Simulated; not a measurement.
# Tb2Zn4, PBE +U: a self-consistent calculation at fixed positions

Program: an electronic-structure code (development build), plane waves with its own PAW datasets. The cell is a known structure type with other elements put in, at an estimated volume. It was generated, and needn't be a real material.

## Input

Lengths are in Å, energies in eV and positions fractional. Keys for the starting density, mixing and convergence are left out.

```yaml
crystal:
  lattice:
    - [4.47945248, 7.75863062, 0.0]
    - [-2.23972624, 3.87931531, 0.0]
    - [0.0, 0.0, 3.15068511]
  atoms:
    - { symbol: Tb, position: [0.0, 0.0, 0.0], spin: 6.0 }
    - { symbol: Tb, position: [0.5, 0.0, 0.0], spin: 6.0 }
    - { symbol: Zn, position: [0.16665, 0.3334, 0.5], spin: 0.0 }
    - { symbol: Zn, position: [0.66665, 0.3334, 0.5], spin: 0.0 }
    - { symbol: Zn, position: [0.3333, 0.6667, 0.5], spin: 0.0 }
    - { symbol: Zn, position: [0.8333, 0.6667, 0.5], spin: 0.0 }
kpoints:
  mp_grid: { grid: [3, 5, 6], shift: [0.5, 0.5, 0.5] }
magnetization:
  spin_polarized: true
scf:
  occupations: { method: fermi_dirac, width: 0.0878 }
hamiltonian:
  pseudopotentials: { kind: paw }
  xc: pbe
  hubbard:
    projectors: all-electron-ortho-atomic
    sites: [{ species: Tb, l: f, u_eff: 6.1 }]
basis:
  ecutwfc: 420
```

## Result

- Free energy: -33164.7986 eV per cell, -5527.4664 eV per atom (its zero depends on the PAW datasets)
- Energy extrapolated to zero smearing: -33164.7605 eV per cell
- Valence electrons: 86
- k-points at the start of the run: 45 (the crystal's symmetry wasn't imposed)
- Spin: collinear
- Total spin moment of the cell: about 13.0 μB

Electrons near each atom are the smooth valence density's integral over a sphere (radii in Å: Tb 1.40, Zn 1.40). The spheres may overlap, only waves up to 11 Å⁻¹ are summed, and the values aren't ionic charges. The spin moments are the program's own, from other spheres that don't overlap.

| Atom | Electrons | Spin moment, μB |
|---|---|---|
| Tb 1 | 16.93 | 6.20 |
| Tb 2 | 16.93 | 6.20 |
| Zn 3 | 11.49 | 0.01 |
| Zn 4 | 11.49 | 0.01 |
| Zn 5 | 11.49 | 0.01 |
| Zn 6 | 11.49 | 0.01 |

Long-wave Fourier components of the smooth valence density, as the integral over the cell of the density times exp(-iG·r), in electrons:

| h k l | d, Å | Re | Im |
|---|---|---|---|
| 2 0 0 | 3.879 | 8.15 | -0.01 |
| 0 1 0 | 3.879 | 8.14 | 0.01 |
| 2 1 0 | 3.879 | 8.16 | 0.00 |
| 0 0 1 | 3.151 | -11.0 | 0.00 |
| 0 1 1 | 2.446 | 33.9 | 0.00 |
| 0 1 -1 | 2.446 | 33.9 | 0.00 |
| 2 0 1 | 2.446 | 33.9 | 0.00 |
| 2 0 -1 | 2.446 | 33.9 | 0.00 |
| 2 1 1 | 2.446 | 33.9 | 0.00 |
| 2 1 -1 | 2.446 | 33.9 | 0.00 |
| 2 -1 0 | 2.240 | 45.0 | 0.02 |
| 2 2 0 | 2.240 | 45.0 | -0.01 |
| 4 1 0 | 2.240 | 45.0 | 0.01 |
| 3 0 1 | 1.999 | 0.02 | 0.00 |

This state isn't known to be the ground state. An open f shell has many self-consistent states, and a run often ends in a higher one.
